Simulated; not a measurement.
# Ag4Hg2Cl4, PBE: a self-consistent calculation at fixed positions

Program: an electronic-structure code (development build), plane waves with its own PAW datasets. The cell is a known structure type with other elements put in, then strained and with its atoms displaced. It was generated, and needn't be a real material.

## Input

Lengths are in Å, energies in eV and positions fractional. Keys for the starting density, mixing and convergence are left out.

```yaml
crystal:
  lattice:
    - [4.064384, -0.003207, 0.041622]
    - [-0.006355, 8.172185, 0.031663]
    - [-1.884505, 0.026416, 6.184831]
  atoms:
    - { symbol: Ag, position: [0.611696, 0.167191, 0.423971] }
    - { symbol: Ag, position: [0.333933, 0.628301, 0.061708] }
    - { symbol: Ag, position: [0.400605, 0.846778, 0.596532] }
    - { symbol: Ag, position: [0.650692, 0.363376, 0.934631] }
    - { symbol: Hg, position: [0.007947, 0.00403, 0.981503] }
    - { symbol: Hg, position: [0.989629, 0.498608, 0.484892] }
    - { symbol: Cl, position: [0.218378, 0.382988, 0.229675] }
    - { symbol: Cl, position: [0.819208, 0.894953, 0.257251] }
    - { symbol: Cl, position: [0.805204, 0.62209, 0.769831] }
    - { symbol: Cl, position: [0.20042, 0.135146, 0.704199] }
kpoints:
  mp_grid: { grid: [5, 3, 3], shift: [0.5, 0.5, 0.0] }
magnetization:
  spin_polarized: false
scf:
  occupations: { method: fermi_dirac }
  lower_state_search: "off"
hamiltonian:
  pseudopotentials: { kind: paw }
  xc: pbe
basis:
  ecutwfc: 420
```

## Result

- Free energy: -62303.7603 eV per cell, -6230.3760 eV per atom (its zero depends on the PAW datasets)
- Energy extrapolated to zero smearing: -62303.7104 eV per cell
- Valence electrons: 144
- k-points at the start of the run: 23
- Spin: not polarised

Electrons near each atom are the smooth valence density's integral over a sphere (radii in Å: Ag 1.40, Hg 1.40, Cl 1.28). The spheres may overlap, only waves up to 11 Å⁻¹ are summed, and the values aren't ionic charges.

| Atom | Electrons |
|---|---|
| Ag 1 | 17.98 |
| Ag 2 | 18.05 |
| Ag 3 | 17.92 |
| Ag 4 | 17.99 |
| Hg 5 | 18.72 |
| Hg 6 | 18.75 |
| Cl 7 | 6.43 |
| Cl 8 | 6.28 |
| Cl 9 | 6.36 |
| Cl 10 | 6.29 |

Long-wave Fourier components of the smooth valence density, as its integral over the cell times exp(-iG·r), in electrons:

| h k l | d, Å | Re | Im |
|---|---|---|---|
| 0 1 0 | 8.172 | -5.01 | -2.81 |
| 0 0 1 | 6.204 | 1.75 | 2.38 |
| 0 1 1 | 4.960 | -8.71 | 6.20 |
| 0 1 -1 | 4.923 | 0.81 | -2.48 |
| 0 2 0 | 4.086 | 16.1 | 0.37 |
| 1 0 0 | 3.900 | -3.59 | 0.03 |
| 1 0 -1 | 3.822 | 5.22 | -0.98 |
| 1 1 0 | 3.521 | 20.0 | 0.88 |
| 1 -1 0 | 3.519 | -21.9 | -1.42 |
| 1 -1 -1 | 3.468 | 26.4 | 0.07 |
| 1 1 -1 | 3.457 | 22.5 | 1.24 |
| 0 2 1 | 3.425 | 0.47 | -1.85 |
| 0 2 -1 | 3.400 | 15.3 | 1.31 |
| 0 0 2 | 3.102 | 41.5 | 2.61 |

This state isn't known to be the ground state.
